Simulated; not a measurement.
# Si6N8, a composed functional: a self-consistent calculation at fixed positions

Program: an electronic-structure code (development build), plane waves with its own PAW datasets. The cell is a slab in vacuum. It was generated, and needn't be a real material.

## Input

Lengths are in Å, energies in eV and positions fractional. Keys for the starting density, mixing and convergence are left out.

```yaml
crystal:
  lattice:
    - [7.572386, 0.0, 0.0]
    - [-3.740948, 6.586807, 0.0]
    - [0.0, 0.0, 18.66905134]
  atoms:
    - { symbol: Si, position: [0.767307, 0.174384, 0.53933662] }
    - { symbol: Si, position: [0.600654, 0.772786, 0.46214253] }
    - { symbol: Si, position: [0.85175, 0.598928, 0.54327446] }
    - { symbol: Si, position: [0.246569, 0.856128, 0.46565634] }
    - { symbol: Si, position: [0.411311, 0.2046, 0.53846557] }
    - { symbol: Si, position: [0.191243, 0.429403, 0.45888116] }
    - { symbol: "N", position: [0.043294, 0.301644, 0.53422335] }
    - { symbol: "N", position: [0.699077, 0.023224, 0.46288277] }
    - { symbol: "N", position: [0.679376, 0.690664, 0.53893166] }
    - { symbol: "N", position: [0.960096, 0.656167, 0.46091582] }
    - { symbol: "N", position: [0.309838, 0.987912, 0.54470102] }
    - { symbol: "N", position: [0.344057, 0.326953, 0.45529898] }
    - { symbol: "N", position: [0.671477, 0.345528, 0.53880544] }
    - { symbol: "N", position: [0.356359, 0.679601, 0.47100891] }
kpoints:
  mp_grid: { grid: [3, 3, 1], shift: [0.0, 0.0, 0.0] }
magnetization:
  spin_polarized: false
scf:
  occupations: { method: fermi_dirac }
  lower_state_search: "off"
hamiltonian:
  pseudopotentials: { kind: paw }
  xc: { exchange: r2scan, correlation: pbe }
efield:
  axis: 3
  dipole_correction: true
basis:
  ecutwfc: 500
```

## Result

- Free energy: -6905.0801 eV per cell, -493.2200 eV per atom (its zero depends on the PAW datasets)
- Energy extrapolated to zero smearing: -6905.0121 eV per cell
- Valence electrons: 64
- k-points at the start of the run: 5
- Spin: not polarised

Electrons near each atom are the smooth valence density's integral over a sphere (radii in Å: Si 1.40, N 1.02). The spheres may overlap, only waves up to 11 Å⁻¹ are summed, and the values aren't ionic charges.

| Atom | Electrons |
|---|---|
| Si 1 | 4.45 |
| Si 2 | 5.18 |
| Si 3 | 4.88 |
| Si 4 | 4.06 |
| Si 5 | 5.45 |
| Si 6 | 4.96 |
| N 7 | 4.90 |
| N 8 | 5.08 |
| N 9 | 4.93 |
| N 10 | 4.87 |
| N 11 | 5.38 |
| N 12 | 4.86 |
| N 13 | 5.28 |
| N 14 | 5.31 |

Long-wave Fourier components of the smooth valence density, as its integral over the cell times exp(-iG·r), in electrons:

| h k l | d, Å | Re | Im |
|---|---|---|---|
| 0 0 1 | 18.669 | -61.0 | 0.37 |
| 0 0 2 | 9.335 | 52.6 | -0.65 |
| 0 1 0 | 6.587 | -3.93 | -0.06 |
| 1 0 0 | 6.585 | -5.43 | 0.57 |
| 1 -1 0 | 6.546 | -3.07 | -0.40 |
| 0 0 3 | 6.223 | -40.6 | 0.79 |
| 0 1 1 | 6.212 | 6.23 | 0.50 |
| 0 1 -1 | 6.212 | 1.31 | -0.52 |
| 1 0 1 | 6.210 | 2.61 | -0.39 |
| 1 0 -1 | 6.210 | 7.76 | -0.75 |
| 1 -1 1 | 6.177 | 6.22 | -0.12 |
| 1 -1 -1 | 6.177 | -0.29 | 0.53 |
| 0 1 2 | 5.382 | -7.88 | -0.72 |
| 0 1 -2 | 5.382 | 1.24 | 1.12 |

This state isn't known to be the ground state.
